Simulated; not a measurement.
# ReF6Rb2, PBE0: a self-consistent calculation at fixed positions

Program: an electronic-structure code (development build), plane waves with its own PAW datasets. The cell is strained, with displaced atoms. It was generated, and needn't be a real material.

## Input

Lengths are in Å, energies in eV and positions fractional. Keys for the starting density, mixing and convergence are left out.

```yaml
crystal:
  lattice:
    - [3.093036, 5.374363, 0.078675]
    - [-3.167269, 5.417222, 0.126076]
    - [-0.037317, 0.093064, 4.6315]
  atoms:
    - { symbol: Re, position: [0.999378, 0.963855, 0.999666] }
    - { symbol: F, position: [0.315145, 0.877807, 0.244734] }
    - { symbol: F, position: [0.876881, 0.293358, 0.297162] }
    - { symbol: F, position: [0.860866, 0.823075, 0.220921] }
    - { symbol: F, position: [0.102606, 0.212198, 0.709009] }
    - { symbol: F, position: [0.156149, 0.632619, 0.809655] }
    - { symbol: F, position: [0.711677, 0.16162, 0.828323] }
    - { symbol: Rb, position: [0.353135, 0.329964, 0.229131] }
    - { symbol: Rb, position: [0.686662, 0.653633, 0.68026] }
kpoints:
  mp_grid: { grid: [2, 2, 3], shift: [0, 0, 0] }
magnetization:
  spin_polarized: false
scf:
  occupations: { method: fermi_dirac }
hamiltonian:
  pseudopotentials: { kind: paw }
  xc: pbe0
basis:
  ecutwfc: 420
```

## Result

The hybrid ran on the mesh above. Its free energy and density were then corrected to a 4×4×4 mesh, by adding the change that a PBE run showed between the two meshes.

- Free energy: -22256.5528 eV per cell, -2472.9503 eV per atom (its zero depends on the PAW datasets)
- Valence electrons: 75
- k-points at the start of the run: 8
- Spin: not polarised

Electrons near each atom are the smooth valence density's integral over a sphere (radii in Å: Re 1.40, F 0.96, Rb 1.40). The spheres may overlap, only waves up to 11 Å⁻¹ are summed, and the values aren't ionic charges.

| Atom | Electrons |
|---|---|
| Re 1 | 14.11 |
| F 2 | 6.70 |
| F 3 | 6.68 |
| F 4 | 6.85 |
| F 5 | 6.69 |
| F 6 | 6.74 |
| F 7 | 6.84 |
| Rb 8 | 7.48 |
| Rb 9 | 7.47 |

Long-wave Fourier components of the smooth valence density, as its integral over the cell times exp(-iG·r), in electrons:

| h k l | d, Å | Re | Im |
|---|---|---|---|
| 0 1 0 | 5.445 | 10.8 | -0.88 |
| 1 1 0 | 5.392 | 11.5 | 1.96 |
| 1 0 0 | 5.383 | 19.0 | 1.31 |
| 0 0 1 | 4.628 | 12.3 | -1.56 |
| 0 1 1 | 3.585 | 12.1 | -1.84 |
| 1 1 1 | 3.582 | 11.2 | 12.2 |
| 1 0 1 | 3.521 | 6.43 | 1.14 |
| 1 0 -1 | 3.499 | 10.1 | -3.50 |
| 0 1 -1 | 3.471 | 8.83 | 8.28 |
| 1 1 -1 | 3.446 | 12.1 | 12.4 |
| 1 2 0 | 3.135 | 5.24 | -2.87 |
| 1 -1 0 | 3.130 | 5.71 | 2.13 |
| 2 1 0 | 3.100 | 6.60 | 2.38 |
| 0 2 0 | 2.723 | -11.6 | 2.70 |

This state isn't known to be the ground state.
